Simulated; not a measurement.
# Sn2Er2Au2, PBE: a self-consistent calculation at fixed positions

Program: an electronic-structure code (development build), plane waves with its own PAW datasets. The cell is disordered. It was generated, and needn't be a real material.

## Input

Lengths are in Å, energies in eV and positions fractional. Keys for the starting density, mixing and convergence are left out.

```yaml
crystal:
  lattice:
    - [4.84658, -0.374213, -0.658031]
    - [-0.364969, 5.920851, 0.939507]
    - [-0.371366, 1.02453, 5.641319]
  atoms:
    - { symbol: Sn, position: [0.148089, 0.777519, 0.438271] }
    - { symbol: Sn, position: [0.351487, 0.008617, 0.783143] }
    - { symbol: Er, position: [0.672328, 0.091948, 0.263764] }
    - { symbol: Er, position: [0.220948, 0.495351, 0.11107] }
    - { symbol: Au, position: [0.702674, 0.701619, 0.764744] }
    - { symbol: Au, position: [0.953243, 0.319331, 0.666424] }
kpoints:
  mp_grid: { grid: [4, 3, 4], shift: [0.0, 0.5, 0.5] }
magnetization:
  spin_polarized: false
scf:
  occupations: { method: fermi_dirac }
  lower_state_search: "off"
hamiltonian:
  pseudopotentials: { kind: paw }
  xc: pbe
basis:
  ecutwfc: 420
```

## Result

- Free energy: -62520.8827 eV per cell, -10420.1471 eV per atom (its zero depends on the PAW datasets)
- Energy extrapolated to zero smearing: -62520.3160 eV per cell
- Valence electrons: 110
- k-points at the start of the run: 24
- Spin: not polarised

Electrons near each atom are the smooth valence density's integral over a sphere (radii in Å: Sn 1.40, Er 1.40, Au 1.40). The spheres may overlap, only waves up to 11 Å⁻¹ are summed, and the values aren't ionic charges.

| Atom | Electrons |
|---|---|
| Sn 1 | 12.41 |
| Sn 2 | 12.35 |
| Er 3 | 20.05 |
| Er 4 | 20.01 |
| Au 5 | 17.84 |
| Au 6 | 17.84 |

Long-wave Fourier components of the smooth valence density, as its integral over the cell times exp(-iG·r), in electrons:

| h k l | d, Å | Re | Im |
|---|---|---|---|
| 0 1 0 | 5.638 | -1.21 | 0.80 |
| 0 0 1 | 5.339 | -2.09 | 6.23 |
| 1 0 0 | 4.776 | 5.16 | -0.07 |
| 0 1 1 | 4.670 | -19.7 | -5.00 |
| 1 0 -1 | 3.902 | -2.73 | -14.4 |
| 1 -1 0 | 3.825 | -24.5 | 19.5 |
| 1 -1 -1 | 3.793 | -4.54 | -7.82 |
| 1 1 0 | 3.486 | -12.3 | 7.84 |
| 0 1 -1 | 3.386 | -3.31 | 2.65 |
| 1 0 1 | 3.294 | -16.8 | -3.41 |
| 1 1 1 | 3.016 | 37.5 | -8.09 |
| 0 2 1 | 2.892 | 9.95 | -25.8 |
| 1 1 -1 | 2.831 | -55.4 | 27.0 |
| 0 2 0 | 2.819 | 3.93 | -8.04 |

This state isn't known to be the ground state.
